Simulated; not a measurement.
# Bi4O2F2Cl2, PBE: a self-consistent calculation at fixed positions

Program: an electronic-structure code (development build), plane waves with its own PAW datasets. The cell is a known structure type with other elements put in, then strained and with its atoms displaced. It was generated, and needn't be a real material.

## Input

Lengths are in Å, energies in eV and positions fractional. Keys for the starting density, mixing and convergence are left out.

```yaml
crystal:
  lattice:
    - [-5.890765, 0.089098, -0.035958]
    - [0.089098, -5.802635, 0.025348]
    - [-0.005134, 2.873533, 6.226363]
  atoms:
    - { symbol: Bi, position: [0.780953, 0.915882, 0.287288] }
    - { symbol: Bi, position: [0.21312, 0.395735, 0.28959] }
    - { symbol: Bi, position: [0.805134, 0.595771, 0.686853] }
    - { symbol: Bi, position: [0.218772, 0.145855, 0.717186] }
    - { symbol: O, position: [0.00316, 0.269746, 0.520399] }
    - { symbol: O, position: [0.001399, 0.791719, 0.550179] }
    - { symbol: F, position: [0.539332, 0.229873, 0.472727] }
    - { symbol: F, position: [0.514553, 0.768643, 0.511417] }
    - { symbol: Cl, position: [0.795906, 0.263343, 0.012354] }
    - { symbol: Cl, position: [0.183533, 0.789398, 0.035697] }
kpoints:
  mp_grid: { grid: [3, 4, 3], shift: [0.0, 0.5, 0.5] }
magnetization:
  spin_polarized: false
scf:
  occupations: { method: fermi_dirac }
  lower_state_search: "off"
hamiltonian:
  pseudopotentials: { kind: paw }
  xc: pbe
basis:
  ecutwfc: 420
```

## Result

- Free energy: -54495.3528 eV per cell, -5449.5353 eV per atom (its zero depends on the PAW datasets)
- Energy extrapolated to zero smearing: -54495.2617 eV per cell
- Valence electrons: 100
- k-points at the start of the run: 18
- Spin: not polarised

Electrons near each atom are the smooth valence density's integral over a sphere (radii in Å: Bi 1.40, O 0.95, F 0.96, Cl 1.28). The spheres may overlap, only waves up to 11 Å⁻¹ are summed, and the values aren't ionic charges.

| Atom | Electrons |
|---|---|
| Bi 1 | 12.57 |
| Bi 2 | 12.58 |
| Bi 3 | 12.79 |
| Bi 4 | 12.68 |
| O 5 | 5.69 |
| O 6 | 5.64 |
| F 7 | 6.68 |
| F 8 | 6.64 |
| Cl 9 | 6.15 |
| Cl 10 | 6.16 |

Long-wave Fourier components of the smooth valence density, as its integral over the cell times exp(-iG·r), in electrons:

| h k l | d, Å | Re | Im |
|---|---|---|---|
| 0 0 1 | 6.239 | -25.5 | -0.50 |
| 1 0 0 | 5.888 | 13.9 | 1.86 |
| 0 1 0 | 5.277 | 1.52 | -4.17 |
| 0 1 -1 | 5.243 | 0.76 | 2.31 |
| 1 0 -1 | 4.309 | 1.95 | -6.42 |
| 1 0 1 | 4.256 | 3.27 | 0.11 |
| 1 -1 0 | 3.996 | 12.2 | 1.06 |
| 1 -1 1 | 3.960 | 16.2 | 0.55 |
| 1 1 -1 | 3.873 | -12.4 | 3.88 |
| 1 1 0 | 3.867 | -16.2 | 1.38 |
| 0 1 1 | 3.394 | 0.00 | -2.27 |
| 0 1 -2 | 3.366 | -4.73 | 0.38 |
| 0 0 2 | 3.119 | -1.59 | -6.44 |
| 1 -1 -1 | 2.976 | -30.5 | -3.63 |

This state isn't known to be the ground state.
